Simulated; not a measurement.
# Pd4Pb2Bi2Cu3VSe4, PBE: a self-consistent calculation at fixed positions

Program: an electronic-structure code (development build), plane waves with its own PAW datasets. The cell is a stack of two films. It was generated, and needn't be a real material.

## Input

Lengths are in Å, energies in eV and positions fractional. Keys for the starting density, mixing and convergence are left out.

```yaml
crystal:
  lattice:
    - [5.542562, -0.02536, -0.027577]
    - [-0.576069, 5.454401, 0.006801]
    - [-0.058387, 0.008722, 11.636011]
  atoms:
    - { symbol: Pd, position: [0.834217, 0.121193, 0.279535] }
    - { symbol: Pd, position: [0.510624, 0.220495, 0.096917] }
    - { symbol: Pd, position: [0.464006, 0.71606, 0.379314] }
    - { symbol: Pd, position: [0.110405, 0.84442, 0.145288] }
    - { symbol: Pb, position: [0.949765, 0.62468, 0.353664] }
    - { symbol: Pb, position: [0.583751, 0.748846, 0.134438] }
    - { symbol: Bi, position: [0.025044, 0.342866, 0.07282] }
    - { symbol: Bi, position: [0.342108, 0.203087, 0.318062] }
    - { symbol: Cu, position: [0.497564, 0.951102, 0.8917] }
    - { symbol: Cu, position: [0.505498, 0.448524, 0.656251] }
    - { symbol: Cu, position: [0.999345, 0.44629, 0.892758] }
    - { symbol: V, position: [0.505217, 0.455059, 0.894733] }
    - { symbol: Se, position: [0.253945, 0.204127, 0.77879] }
    - { symbol: Se, position: [0.74533, 0.205987, 0.540737] }
    - { symbol: Se, position: [0.244306, 0.690117, 0.541293] }
    - { symbol: Se, position: [0.748053, 0.695099, 0.774849] }
kpoints:
  mp_grid: { grid: [3, 4, 2], shift: [0.0, 0.5, 0.5] }
magnetization:
  spin_polarized: false
scf:
  occupations: { method: fermi_dirac }
  lower_state_search: "off"
hamiltonian:
  pseudopotentials: { kind: paw }
  xc: pbe
basis:
  ecutwfc: 420
```

## Result

- Free energy: -121160.5976 eV per cell, -7572.5374 eV per atom (its zero depends on the PAW datasets)
- Energy extrapolated to zero smearing: -121160.4388 eV per cell
- Valence electrons: 264
- k-points at the start of the run: 12
- Spin: not polarised

Electrons near each atom are the smooth valence density's integral over a sphere (radii in Å: Pd 1.40, Pb 1.40, Bi 1.40, Cu 1.40, V 1.40, Se 1.40). The spheres may overlap, only waves up to 11 Å⁻¹ are summed, and the values aren't ionic charges.

| Atom | Electrons |
|---|---|
| Pd 1 | 17.31 |
| Pd 2 | 17.41 |
| Pd 3 | 17.44 |
| Pd 4 | 17.33 |
| Pb 5 | 12.07 |
| Pb 6 | 12.12 |
| Bi 7 | 13.06 |
| Bi 8 | 12.83 |
| Cu 9 | 18.41 |
| Cu 10 | 18.78 |
| Cu 11 | 18.91 |
| V 12 | 12.32 |
| Se 13 | 15.21 |
| Se 14 | 14.77 |
| Se 15 | 15.13 |
| Se 16 | 15.24 |

Long-wave Fourier components of the smooth valence density, as its integral over the cell times exp(-iG·r), in electrons:

| h k l | d, Å | Re | Im |
|---|---|---|---|
| 0 0 1 | 11.636 | 20.4 | -7.64 |
| 0 0 2 | 5.818 | -15.8 | 14.7 |
| 1 0 0 | 5.509 | -33.5 | -0.93 |
| 0 1 0 | 5.452 | -20.5 | -10.1 |
| 1 0 -1 | 4.998 | 5.27 | 18.1 |
| 1 0 1 | 4.960 | 5.27 | -21.5 |
| 0 1 1 | 4.939 | 15.5 | -46.1 |
| 0 1 -1 | 4.934 | -0.74 | 17.1 |
| 1 -1 0 | 4.106 | -12.0 | 1.83 |
| 1 0 -2 | 4.020 | -0.92 | -7.42 |
| 0 1 2 | 3.981 | -20.3 | -2.33 |
| 1 0 2 | 3.981 | -3.09 | -4.41 |
| 0 1 -2 | 3.975 | -1.78 | 4.38 |
| 1 -1 -1 | 3.883 | -8.25 | -28.5 |

This state isn't known to be the ground state.
